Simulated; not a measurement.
# F14Sn2, r2SCAN: a self-consistent calculation at fixed positions

Program: an electronic-structure code (development build), plane waves with its own PAW datasets. The cell is a slab in vacuum. It was generated, and needn't be a real material.

## Input

Lengths are in Å, energies in eV and positions fractional. Keys for the starting density, mixing and convergence are left out.

```yaml
crystal:
  lattice:
    - [5.252839, 0.0, 0.0]
    - [2.395584, -4.906157, 0.0]
    - [0.0, 0.0, 24.65534773]
  atoms:
    - { symbol: F, position: [0.659321, 0.295096, 0.38633761] }
    - { symbol: F, position: [0.099455, 0.504608, 0.55211277] }
    - { symbol: F, position: [0.713594, 0.882688, 0.46152644] }
    - { symbol: F, position: [0.13288, 0.0656, 0.64561201] }
    - { symbol: F, position: [0.090125, 0.42564, 0.43232395] }
    - { symbol: F, position: [0.47642, 0.614361, 0.60107718] }
    - { symbol: F, position: [0.289852, 0.802687, 0.40666529] }
    - { symbol: F, position: [0.691283, 0.020397, 0.5871889] }
    - { symbol: F, position: [0.601311, 0.418077, 0.48517691] }
    - { symbol: F, position: [0.01282, 0.613596, 0.65524721] }
    - { symbol: F, position: [0.76908, 0.72863, 0.35015306] }
    - { symbol: F, position: [0.204729, 0.94156, 0.53037895] }
    - { symbol: F, position: [0.409585, 0.194604, 0.4999732] }
    - { symbol: F, position: [0.994331, 0.995407, 0.34475279] }
    - { symbol: Sn, position: [0.688331, 0.597526, 0.4202847] }
    - { symbol: Sn, position: [0.123269, 0.826691, 0.58972162] }
kpoints:
  mp_grid: { grid: [4, 4, 1], shift: [0.5, 0.0, 0.0] }
magnetization:
  spin_polarized: false
scf:
  occupations: { method: fermi_dirac }
  lower_state_search: "off"
hamiltonian:
  pseudopotentials: { kind: paw }
  xc: r2scan
efield:
  axis: 3
  dipole_correction: true
basis:
  ecutwfc: 500
```

## Result

- Free energy: -23389.9396 eV per cell, -1461.8712 eV per atom (its zero depends on the PAW datasets)
- Energy extrapolated to zero smearing: -23389.5270 eV per cell
- Valence electrons: 126
- k-points at the start of the run: 8
- Spin: not polarised

Electrons near each atom are the smooth valence density's integral over a sphere (radii in Å: F 0.96, Sn 1.40). The spheres may overlap, only waves up to 11 Å⁻¹ are summed, and the values aren't ionic charges.

| Atom | Electrons |
|---|---|
| F 1 | 6.63 |
| F 2 | 6.56 |
| F 3 | 6.63 |
| F 4 | 6.64 |
| F 5 | 6.67 |
| F 6 | 6.82 |
| F 7 | 6.64 |
| F 8 | 6.57 |
| F 9 | 6.58 |
| F 10 | 6.46 |
| F 11 | 6.60 |
| F 12 | 6.84 |
| F 13 | 6.27 |
| F 14 | 6.29 |
| Sn 15 | 13.09 |
| Sn 16 | 13.82 |

Long-wave Fourier components of the smooth valence density, as its integral over the cell times exp(-iG·r), in electrons:

| h k l | d, Å | Re | Im |
|---|---|---|---|
| 0 0 1 | 24.655 | -103 | -1.63 |
| 0 0 2 | 12.328 | 48.8 | 2.40 |
| 0 0 3 | 8.218 | 4.53 | -2.24 |
| 0 0 4 | 6.164 | -31.1 | 1.88 |
| 0 0 5 | 4.931 | 27.8 | -2.06 |
| 0 1 0 | 4.906 | -0.33 | 21.9 |
| 0 1 1 | 4.812 | -0.07 | -11.7 |
| 0 1 -1 | 4.812 | 3.77 | -20.2 |
| 1 0 0 | 4.720 | 8.05 | 1.17 |
| 1 0 1 | 4.636 | 16.3 | 7.45 |
| 1 0 -1 | 4.636 | -20.0 | -7.31 |
| 0 1 2 | 4.558 | -0.68 | -8.05 |
| 0 1 -2 | 4.558 | -8.61 | 11.9 |
| 1 1 0 | 4.539 | 8.80 | -1.10 |

This state isn't known to be the ground state.
